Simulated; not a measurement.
# F3La, r2SCAN: a self-consistent calculation at fixed positions

Program: an electronic-structure code (development build), plane waves with its own PAW datasets. The cell matches entry 1532322 of the Crystallography Open Database, at 1.006 times its volume per atom.

## Input

Lengths are in Å, energies in eV and positions fractional. Keys for the starting density, mixing and convergence are left out.

```yaml
crystal:
  lattice:
    - [0.0, 3.776632, 0.0]
    - [3.776632, 0.0, 0.0]
    - [1.888316, 1.888316, -3.294658]
  atoms:
    - { symbol: F, position: [0.25, 0.75, 0.5] }
    - { symbol: F, position: [0.75, 0.25, 0.5] }
    - { symbol: La, position: [0.0, 0.0, 0.0] }
    - { symbol: F, position: [0.5, 0.5, 0.0] }
kpoints:
  mp_grid: { grid: [6, 6, 6], shift: [0.0, 0.0, 0.5] }
magnetization:
  spin_polarized: false
scf:
  occupations: { method: cold, width: 0.011 }
  lower_state_search: "off"
hamiltonian:
  pseudopotentials: { kind: paw }
  xc: r2scan
basis:
  ecutwfc: 500
```

## Result

- Free energy: -8702.6900 eV per cell, -2175.6725 eV per atom (its zero depends on the PAW datasets)
- Energy extrapolated to zero smearing: -8702.6900 eV per cell
- Valence electrons: 32
- k-points at the start of the run: 28
- Spin: not polarised

Electrons near each atom are the smooth valence density's integral over a sphere (radii in Å: F 0.96, La 1.40). The spheres may overlap, only waves up to 11 Å⁻¹ are summed, and the values aren't ionic charges.

| Atom | Electrons |
|---|---|
| F 1 | 6.79 |
| F 2 | 6.79 |
| La 3 | 8.06 |
| F 4 | 6.76 |

Long-wave Fourier components of the smooth valence density, as its integral over the cell times exp(-iG·r), in electrons:

| h k l | d, Å | Re | Im |
|---|---|---|---|
| 0 0 1 | 3.295 | -1.17 | 0.00 |
| 0 1 0 | 3.277 | -1.23 | 0.00 |
| 0 1 1 | 3.277 | -1.23 | 0.00 |
| 1 0 0 | 3.277 | -1.23 | 0.00 |
| 1 0 1 | 3.277 | -1.23 | 0.00 |
| 1 1 1 | 2.671 | -1.90 | 0.00 |
| 1 -1 0 | 2.671 | -1.90 | 0.00 |
| 1 1 0 | 2.075 | 14.2 | 0.00 |
| 1 1 2 | 2.075 | 14.2 | 0.00 |
| 1 -1 1 | 2.075 | 14.2 | 0.00 |
| 1 -1 -1 | 2.075 | 14.2 | 0.00 |
| 0 1 2 | 1.899 | -2.61 | 0.00 |
| 0 1 -1 | 1.899 | -2.61 | 0.00 |
| 1 0 2 | 1.899 | -2.61 | 0.00 |

This state isn't known to be the ground state.
